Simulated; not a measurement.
# HoNiSb, a composed functional: a self-consistent calculation at fixed positions

Program: an electronic-structure code (development build), plane waves with its own PAW datasets. The cell matches entry 1538984 of the Crystallography Open Database, at 1.004 times its volume per atom.

## Input

Lengths are in Å, energies in eV and positions fractional. Keys for the starting density, mixing and convergence are left out.

```yaml
crystal:
  lattice:
    - [0.0, 3.135038, 3.135038]
    - [3.135038, 0.0, 3.135038]
    - [3.135038, 3.135038, 0.0]
  atoms:
    - { symbol: Ho, position: [0.5, 0.5, 0.5] }
    - { symbol: Ni, position: [0.25, 0.25, 0.25] }
    - { symbol: Sb, position: [0.0, 0.0, 0.0] }
kpoints:
  mp_grid: { grid: [5, 5, 5], shift: [0.0, 0.0, 0.0] }
magnetization:
  spin_polarized: false
scf:
  occupations: { method: fermi_dirac, width: 0.0227 }
  lower_state_search: "off"
hamiltonian:
  pseudopotentials: { kind: paw }
  xc:
    exchange: { pbe: { weight: 1.0, kappa: 1.065, mu: 0.2413 } }
    correlation: pbesol
basis:
  ecutwfc: 420
```

## Result

- Free energy: -23739.5994 eV per cell, -7913.1998 eV per atom (its zero depends on the PAW datasets)
- Energy extrapolated to zero smearing: -23739.5651 eV per cell
- Valence electrons: 54
- k-points at the start of the run: 10
- Spin: not polarised

Electrons near each atom are the smooth valence density's integral over a sphere (radii in Å: Ho 1.40, Ni 1.38, Sb 1.40). The spheres may overlap, only waves up to 11 Å⁻¹ are summed, and the values aren't ionic charges.

| Atom | Electrons |
|---|---|
| Ho 1 | 19.14 |
| Ni 2 | 17.84 |
| Sb 3 | 13.33 |

Long-wave Fourier components of the smooth valence density, as its integral over the cell times exp(-iG·r), in electrons:

| h k l | d, Å | Re | Im |
|---|---|---|---|
| 0 0 1 | 3.620 | -4.98 | -14.8 |
| 0 1 0 | 3.620 | -4.98 | -14.8 |
| 1 0 0 | 3.620 | -4.98 | -14.8 |
| 1 1 1 | 3.620 | -4.98 | 14.8 |
| 0 1 1 | 3.135 | 9.28 | 0.00 |
| 1 0 1 | 3.135 | 9.28 | 0.00 |
| 1 1 0 | 3.135 | 9.28 | 0.00 |
| 0 1 -1 | 2.217 | 28.5 | 0.00 |
| 1 0 -1 | 2.217 | 28.5 | 0.00 |
| 1 1 2 | 2.217 | 28.5 | 0.00 |
| 1 2 1 | 2.217 | 28.5 | 0.00 |
| 1 -1 0 | 2.217 | 28.5 | 0.00 |
| 2 1 1 | 2.217 | 28.5 | 0.00 |
| 0 1 2 | 1.891 | -3.33 | 9.92 |

This state isn't known to be the ground state.
